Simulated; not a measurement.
# Ru4La2, PBE: a self-consistent calculation at fixed positions

Program: an electronic-structure code (development build), plane waves with its own PAW datasets. The cell matches entry 1523459 of the Crystallography Open Database, at 1.003 times its volume per atom.

## Input

Lengths are in Å, energies in eV and positions fractional. Keys for the starting density, mixing and convergence are left out.

```yaml
crystal:
  lattice:
    - [0.0, 3.859079, 3.859079]
    - [3.859079, 0.0, 3.859079]
    - [3.859079, 3.859079, 0.0]
  atoms:
    - { symbol: Ru, position: [0.625, 0.625, 0.625] }
    - { symbol: Ru, position: [0.125, 0.625, 0.625] }
    - { symbol: Ru, position: [0.625, 0.625, 0.125] }
    - { symbol: Ru, position: [0.625, 0.125, 0.625] }
    - { symbol: La, position: [0.0, 0.0, 0.0] }
    - { symbol: La, position: [0.25, 0.25, 0.25] }
kpoints:
  mp_grid: { grid: [4, 4, 4], shift: [0.0, 0.0, 0.0] }
magnetization:
  spin_polarized: false
scf:
  occupations: { method: fermi_dirac }
  lower_state_search: "off"
hamiltonian:
  pseudopotentials: { kind: paw }
  xc: pbe
basis:
  ecutwfc: 420
```

## Result

- Free energy: -36015.5255 eV per cell, -6002.5876 eV per atom (its zero depends on the PAW datasets)
- Energy extrapolated to zero smearing: -36015.3681 eV per cell
- Valence electrons: 86
- k-points at the start of the run: 8
- Spin: not polarised

Electrons near each atom are the smooth valence density's integral over a sphere (radii in Å: Ru 1.40, La 1.40). The spheres may overlap, only waves up to 11 Å⁻¹ are summed, and the values aren't ionic charges.

| Atom | Electrons |
|---|---|
| Ru 1 | 15.16 |
| Ru 2 | 15.16 |
| Ru 3 | 15.16 |
| Ru 4 | 15.16 |
| La 5 | 8.39 |
| La 6 | 8.39 |

Long-wave Fourier components of the smooth valence density, as its integral over the cell times exp(-iG·r), in electrons:

| h k l | d, Å | Re | Im |
|---|---|---|---|
| 0 1 0 | 4.456 | -11.1 | 11.1 |
| 1 0 0 | 4.456 | -11.1 | 11.1 |
| 0 0 1 | 4.456 | -11.1 | 11.1 |
| 1 1 1 | 4.456 | -11.1 | -11.1 |
| 1 -1 0 | 2.729 | 6.55 | 0.00 |
| 0 1 -1 | 2.729 | 6.55 | 0.00 |
| 1 0 -1 | 2.729 | 6.55 | 0.00 |
| 1 2 1 | 2.729 | 6.55 | 0.00 |
| 2 1 1 | 2.729 | 6.55 | 0.00 |
| 1 1 2 | 2.729 | 6.55 | 0.00 |
| 0 2 1 | 2.327 | 12.6 | 12.6 |
| 1 1 -1 | 2.327 | 12.6 | -12.6 |
| 1 2 0 | 2.327 | 12.6 | 12.6 |
| 1 -1 1 | 2.327 | 12.6 | -12.6 |

This state isn't known to be the ground state.
